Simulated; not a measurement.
# Mg4Nd4Ge4, PBEsol: a self-consistent calculation at fixed positions

Program: an electronic-structure code (development build), plane waves with its own PAW datasets. The cell is a known structure type with other elements put in, then strained and with its atoms displaced. It was generated, and needn't be a real material.

## Input

Lengths are in Å, energies in eV and positions fractional. Keys for the starting density, mixing and convergence are left out.

```yaml
crystal:
  lattice:
    - [7.766167, -0.019508, 0.009987]
    - [-0.011566, 4.619681, -0.00766]
    - [0.011106, -0.014367, 8.659984]
  atoms:
    - { symbol: Mg, position: [0.641847, 0.251954, 0.070699] }
    - { symbol: Mg, position: [0.830762, 0.73409, 0.564605] }
    - { symbol: Mg, position: [0.137756, 0.245866, 0.43584] }
    - { symbol: Mg, position: [0.370498, 0.724052, 0.92754] }
    - { symbol: Nd, position: [0.521657, 0.203703, 0.690538] }
    - { symbol: Nd, position: [0.956876, 0.754665, 0.182904] }
    - { symbol: Nd, position: [0.018633, 0.228782, 0.819563] }
    - { symbol: Nd, position: [0.490549, 0.728746, 0.311958] }
    - { symbol: Ge, position: [0.265504, 0.209216, 0.120946] }
    - { symbol: Ge, position: [0.2195, 0.776251, 0.605156] }
    - { symbol: Ge, position: [0.774908, 0.277932, 0.384033] }
    - { symbol: Ge, position: [0.723596, 0.722823, 0.859966] }
kpoints:
  mp_grid: { grid: [3, 4, 2], shift: [0.0, 0.5, 0.0] }
magnetization:
  spin_polarized: false
scf:
  occupations: { method: methfessel_paxton, width: 0.0263 }
  lower_state_search: "off"
hamiltonian:
  pseudopotentials: { kind: paw }
  xc: pbesol
basis:
  ecutwfc: 420
```

## Result

- Free energy: -53602.4568 eV per cell, -4466.8714 eV per atom (its zero depends on the PAW datasets)
- Energy extrapolated to zero smearing: -53602.4568 eV per cell
- Valence electrons: 152
- k-points at the start of the run: 12
- Spin: not polarised

Electrons near each atom are the smooth valence density's integral over a sphere (radii in Å: Mg 1.40, Nd 1.40, Ge 1.40). The spheres may overlap, only waves up to 11 Å⁻¹ are summed, and the values aren't ionic charges.

| Atom | Electrons |
|---|---|
| Mg 1 | 8.89 |
| Mg 2 | 8.98 |
| Mg 3 | 8.91 |
| Mg 4 | 8.90 |
| Nd 5 | 11.51 |
| Nd 6 | 11.47 |
| Nd 7 | 11.47 |
| Nd 8 | 11.49 |
| Ge 9 | 12.81 |
| Ge 10 | 12.84 |
| Ge 11 | 12.91 |
| Ge 12 | 12.92 |

Long-wave Fourier components of the smooth valence density, as its integral over the cell times exp(-iG·r), in electrons:

| h k l | d, Å | Re | Im |
|---|---|---|---|
| 0 0 1 | 8.660 | -1.57 | 0.51 |
| 1 0 0 | 7.766 | -0.99 | 4.29 |
| 1 0 1 | 5.789 | -8.39 | -1.98 |
| 1 0 -1 | 5.774 | -7.65 | 0.39 |
| 0 1 0 | 4.620 | 1.89 | 0.50 |
| 0 0 2 | 4.330 | -1.69 | 0.56 |
| 0 1 -1 | 4.082 | 11.6 | -4.21 |
| 0 1 1 | 4.070 | -11.1 | 0.65 |
| 1 -1 0 | 3.979 | 3.57 | -5.49 |
| 1 1 0 | 3.962 | -1.84 | -10.8 |
| 2 0 0 | 3.883 | -17.3 | -1.99 |
| 1 0 2 | 3.786 | -18.7 | -4.91 |
| 1 0 -2 | 3.778 | 22.8 | -4.02 |
| 1 -1 1 | 3.621 | 10.7 | -0.25 |

This state isn't known to be the ground state.
